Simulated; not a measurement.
# PbTe, PBE: a self-consistent calculation at fixed positions

Program: an electronic-structure code (development build), plane waves with its own PAW datasets. The cell matches entry 7222867 of the Crystallography Open Database, at 1.144 times its volume per atom.

## Input

Lengths are in Å, energies in eV and positions fractional. Keys for the starting density, mixing and convergence are left out.

```yaml
crystal:
  lattice:
    - [0.0, 3.219706, 3.219706]
    - [3.219706, 0.0, 3.219706]
    - [3.219706, 3.219706, 0.0]
  atoms:
    - { symbol: Pb, position: [0.0, 0.0, 0.0] }
    - { symbol: Te, position: [0.5, 0.5, 0.5] }
kpoints:
  mp_grid: { grid: [5, 5, 5], shift: [0.0, 0.0, 0.0] }
magnetization:
  spin_polarized: false
scf:
  occupations: { method: fermi_dirac }
  lower_state_search: "off"
hamiltonian:
  pseudopotentials: { kind: paw }
  xc: pbe
basis:
  ecutwfc: 420
```

## Result

- Free energy: -18887.1554 eV per cell, -9443.5777 eV per atom (its zero depends on the PAW datasets)
- Energy extrapolated to zero smearing: -18887.1550 eV per cell
- Valence electrons: 30
- k-points at the start of the run: 10
- Spin: not polarised

Electrons near each atom are the smooth valence density's integral over a sphere (radii in Å: Pb 1.40, Te 1.40). The spheres may overlap, only waves up to 11 Å⁻¹ are summed, and the values aren't ionic charges.

| Atom | Electrons |
|---|---|
| Pb 1 | 11.88 |
| Te 2 | 14.12 |

Long-wave Fourier components of the smooth valence density, as its integral over the cell times exp(-iG·r), in electrons:

| h k l | d, Å | Re | Im |
|---|---|---|---|
| 0 0 1 | 3.718 | -2.10 | 0.00 |
| 0 1 0 | 3.718 | -2.10 | 0.00 |
| 1 0 0 | 3.718 | -2.10 | 0.00 |
| 1 1 1 | 3.718 | -2.10 | 0.00 |
| 0 1 1 | 3.220 | 17.9 | 0.00 |
| 1 0 1 | 3.220 | 17.9 | 0.00 |
| 1 1 0 | 3.220 | 17.9 | 0.00 |
| 0 1 -1 | 2.277 | 12.3 | 0.00 |
| 1 0 -1 | 2.277 | 12.3 | 0.00 |
| 1 1 2 | 2.277 | 12.3 | 0.00 |
| 1 -1 0 | 2.277 | 12.3 | 0.00 |
| 1 2 1 | 2.277 | 12.3 | 0.00 |
| 2 1 1 | 2.277 | 12.3 | 0.00 |
| 0 1 2 | 1.942 | -1.64 | 0.00 |

This state isn't known to be the ground state.
